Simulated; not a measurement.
# Pd3Co2O6Li2, PBE: a self-consistent calculation at fixed positions

Program: an electronic-structure code (development build), plane waves with its own PAW datasets. The cell is a stack of two films. It was generated, and needn't be a real material.

## Input

Lengths are in Å, energies in eV and positions fractional. Keys for the starting density, mixing and convergence are left out.

```yaml
crystal:
  lattice:
    - [5.845013, -0.009102, 0.000628]
    - [0.426183, 2.909683, 0.004873]
    - [0.000976, 0.015042, 9.117682]
  atoms:
    - { symbol: Pd, position: [0.319477, 0.845129, 0.142323], spin: 1.0 }
    - { symbol: Pd, position: [0.413567, 0.376959, 0.451001], spin: -1.0 }
    - { symbol: Co, position: [0.84854, 0.33309, 0.142024], spin: 3.0 }
    - { symbol: Co, position: [0.951263, 0.714327, 0.442205], spin: -3.0 }
    - { symbol: O, position: [0.65617, 0.765457, 0.058925] }
    - { symbol: O, position: [0.752051, 0.338672, 0.37913] }
    - { symbol: O, position: [0.030317, 0.837215, 0.201989] }
    - { symbol: O, position: [0.142227, 0.263188, 0.480692] }
    - { symbol: Pd, position: [0.860377, 0.427714, 0.778525], spin: 1.0 }
    - { symbol: Li, position: [0.450464, 0.621912, 0.892649] }
    - { symbol: Li, position: [0.321811, 0.160063, 0.648261] }
    - { symbol: O, position: [0.596559, 0.003026, 0.821469] }
    - { symbol: O, position: [0.085282, 0.741866, 0.718258] }
kpoints:
  mp_grid: { grid: [3, 6, 2], shift: [0.5, 0.0, 0.0] }
magnetization:
  spin_polarized: true
scf:
  occupations: { method: gaussian, width: 0.0266 }
hamiltonian:
  pseudopotentials: { kind: paw }
  xc: pbe
basis:
  ecutwfc: 420
```

## Result

- Free energy: -34974.8847 eV per cell, -2690.3757 eV per atom (its zero depends on the PAW datasets)
- Energy extrapolated to zero smearing: -34974.8837 eV per cell
- Valence electrons: 130
- k-points at the start of the run: 20
- Spin: collinear
- Total spin moment of the cell: about -0.1 μB

Electrons near each atom are the smooth valence density's integral over a sphere (radii in Å: Pd 1.40, Co 1.39, O 0.95, Li 1.40). The spheres may overlap, only waves up to 11 Å⁻¹ are summed, and the values aren't ionic charges. The spin moments are the program's own, from other spheres that don't overlap.

| Atom | Electrons | Spin moment, μB |
|---|---|---|
| Pd 1 | 17.64 | -0.01 |
| Pd 2 | 18.02 | -0.08 |
| Co 3 | 17.44 | 1.56 |
| Co 4 | 17.67 | -1.30 |
| O 5 | 5.65 | 0.12 |
| O 6 | 5.65 | 0.04 |
| O 7 | 5.82 | 0.04 |
| O 8 | 6.03 | -0.17 |
| Pd 9 | 17.56 | -0.06 |
| Li 10 | 4.28 | 0.00 |
| Li 11 | 4.11 | 0.00 |
| O 12 | 5.61 | -0.03 |
| O 13 | 5.66 | -0.08 |

Long-wave Fourier components of the smooth valence density, as its integral over the cell times exp(-iG·r), in electrons:

| h k l | d, Å | Re | Im |
|---|---|---|---|
| 0 0 1 | 9.118 | -8.47 | -17.6 |
| 1 0 0 | 5.785 | 16.0 | 8.96 |
| 1 0 -1 | 4.885 | 1.01 | 10.6 |
| 1 0 1 | 4.884 | -13.9 | 11.5 |
| 0 0 2 | 4.559 | -0.50 | -3.14 |
| 1 0 -2 | 3.581 | -2.98 | -7.21 |
| 1 0 2 | 3.580 | -21.5 | -13.5 |
| 0 0 3 | 3.039 | -44.1 | -49.6 |
| 0 1 0 | 2.910 | -16.9 | 1.82 |
| 2 0 0 | 2.892 | 3.06 | 33.2 |
| 0 1 1 | 2.775 | 15.3 | 3.79 |
| 0 1 -1 | 2.770 | 7.69 | 10.7 |
| 1 1 0 | 2.764 | 2.10 | -8.22 |
| 2 0 -1 | 2.757 | -27.8 | -7.31 |

This state isn't known to be the ground state.
